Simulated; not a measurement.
# Ga4Ni2Y2, r2SCAN: a self-consistent calculation at fixed positions

Program: an electronic-structure code (development build), plane waves with its own PAW datasets. The cell matches entry 1523101 of the Crystallography Open Database, at 0.987 times its volume per atom.

## Input

Lengths are in Å, energies in eV and positions fractional. Keys for the starting density, mixing and convergence are left out.

```yaml
crystal:
  lattice:
    - [4.113497, 0.0, 0.0]
    - [2.056749, -5.00371, 0.0]
    - [0.0, 0.0, -6.591952]
  atoms:
    - { symbol: Ga, position: [0.356, 0.288, 0.944] }
    - { symbol: Ga, position: [0.644, 0.712, 0.444] }
    - { symbol: Ga, position: [0.644, 0.712, 0.056] }
    - { symbol: Ga, position: [0.356, 0.288, 0.556] }
    - { symbol: Ni, position: [0.791, 0.418, 0.75] }
    - { symbol: Ni, position: [0.209, 0.582, 0.25] }
    - { symbol: "Y", position: [0.072, 0.856, 0.75] }
    - { symbol: "Y", position: [0.928, 0.144, 0.25] }
kpoints:
  mp_grid: { grid: [5, 4, 3], shift: [0.5, 0.5, 0.5] }
magnetization:
  spin_polarized: false
scf:
  occupations: { method: gaussian, width: 0.0157 }
  lower_state_search: "off"
hamiltonian:
  pseudopotentials: { kind: paw }
  xc: r2scan
basis:
  ecutwfc: 500
```

## Result

- Free energy: -34576.7357 eV per cell, -4322.0920 eV per atom (its zero depends on the PAW datasets)
- Energy extrapolated to zero smearing: -34576.7355 eV per cell
- Valence electrons: 110
- k-points at the start of the run: 20
- Spin: not polarised

Electrons near each atom are the smooth valence density's integral over a sphere (radii in Å: Ga 1.40, Ni 1.38, Y 1.40). The spheres may overlap, only waves up to 11 Å⁻¹ are summed, and the values aren't ionic charges.

| Atom | Electrons |
|---|---|
| Ga 1 | 12.30 |
| Ga 2 | 12.30 |
| Ga 3 | 12.30 |
| Ga 4 | 12.30 |
| Ni 5 | 17.88 |
| Ni 6 | 17.88 |
| Y 7 | 8.93 |
| Y 8 | 8.93 |

Long-wave Fourier components of the smooth valence density, as its integral over the cell times exp(-iG·r), in electrons:

| h k l | d, Å | Re | Im |
|---|---|---|---|
| 0 1 0 | 5.004 | -28.8 | 0.00 |
| 0 1 1 | 3.986 | 18.1 | 0.00 |
| 0 1 -1 | 3.986 | -18.1 | 0.00 |
| 1 1 0 | 3.805 | -5.65 | 0.00 |
| 1 0 0 | 3.805 | -5.64 | 0.00 |
| 0 0 2 | 3.296 | -10.9 | 0.00 |
| 1 1 1 | 3.295 | 12.2 | 0.00 |
| 1 1 -1 | 3.295 | -12.2 | 0.00 |
| 1 0 1 | 3.295 | -12.2 | 0.00 |
| 1 0 -1 | 3.295 | 12.2 | 0.00 |
| 0 1 2 | 2.752 | 10.7 | 0.00 |
| 0 1 -2 | 2.752 | 10.7 | 0.00 |
| 1 2 0 | 2.591 | 14.6 | 0.00 |
| 1 -1 0 | 2.591 | 14.6 | 0.00 |

This state isn't known to be the ground state.
